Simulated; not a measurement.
# NiCoS4Mn2, r2SCAN: a self-consistent calculation at fixed positions

Program: an electronic-structure code (development build), plane waves with its own PAW datasets. The cell is a known structure type with other elements put in, at an estimated volume. It was generated, and needn't be a real material.

## Input

Lengths are in Å, energies in eV and positions fractional. Keys for the starting density, mixing and convergence are left out.

```yaml
crystal:
  lattice:
    - [0.0, 5.17173923, 0.0]
    - [5.17173923, 0.0, 0.0]
    - [2.58586962, 2.58586962, -5.17068497]
  atoms:
    - { symbol: Ni, position: [0.5, 0.5, 0.0] }
    - { symbol: Co, position: [0.0, 0.0, 0.0] }
    - { symbol: S, position: [0.3753, 0.3753, 0.7336] }
    - { symbol: S, position: [0.6247, 0.1089, 0.2664] }
    - { symbol: S, position: [0.8911, 0.8911, 0.7336] }
    - { symbol: S, position: [0.1089, 0.6247, 0.2664] }
    - { symbol: Mn, position: [0.75, 0.25, 0.5] }
    - { symbol: Mn, position: [0.25, 0.75, 0.5] }
kpoints:
  mp_grid: { grid: [4, 4, 4], shift: [0.0, 0.0, 0.0] }
magnetization:
  spin_polarized: true
scf:
  occupations: { method: gaussian, width: 0.0116 }
hamiltonian:
  pseudopotentials: { kind: paw }
  xc: r2scan
total_charge: 2
basis:
  ecutwfc: 500
```

## Result

- Free energy: -22431.4789 eV per cell, -2803.9349 eV per atom (its zero depends on the PAW datasets)
- Energy extrapolated to zero smearing: -22431.4789 eV per cell
- Valence electrons: 87
- k-points at the start of the run: 36 (the crystal's symmetry wasn't imposed)
- Spin: collinear
- Total spin moment of the cell: about 3.0 μB

Electrons near each atom are the smooth valence density's integral over a sphere (radii in Å: Ni 1.38, Co 1.39, S 1.32, Mn 1.40). The spheres may overlap, only waves up to 11 Å⁻¹ are summed, and the values aren't ionic charges. The spin moments are the program's own, from other spheres that don't overlap.

| Atom | Electrons | Spin moment, μB |
|---|---|---|
| Ni 1 | 17.22 | -1.41 |
| Co 2 | 16.50 | -2.32 |
| S 3 | 5.54 | -0.15 |
| S 4 | 5.54 | -0.15 |
| S 5 | 5.54 | -0.15 |
| S 6 | 5.54 | -0.15 |
| Mn 7 | 14.64 | 3.36 |
| Mn 8 | 14.64 | 3.36 |

Long-wave Fourier components of the smooth valence density, as its integral over the cell times exp(-iG·r), in electrons:

| h k l | d, Å | Re | Im |
|---|---|---|---|
| 0 0 1 | 5.171 | 3.43 | 0.00 |
| 0 1 1 | 4.626 | -0.47 | 0.00 |
| 1 0 1 | 4.626 | -0.47 | 0.00 |
| 0 1 0 | 4.626 | -0.47 | 0.00 |
| 1 0 0 | 4.626 | -0.47 | 0.00 |
| 1 1 1 | 3.657 | 5.46 | 0.00 |
| 1 -1 0 | 3.657 | 5.45 | 0.00 |
| 1 1 2 | 2.986 | 46.3 | -10.3 |
| 1 -1 1 | 2.986 | 46.3 | 10.3 |
| 1 -1 -1 | 2.986 | 46.3 | -10.3 |
| 1 1 0 | 2.986 | 46.3 | 10.3 |
| 0 1 2 | 2.868 | -1.38 | -0.01 |
| 1 0 2 | 2.868 | -1.38 | -0.01 |
| 0 1 -1 | 2.868 | -1.38 | 0.01 |

This state isn't known to be the ground state.
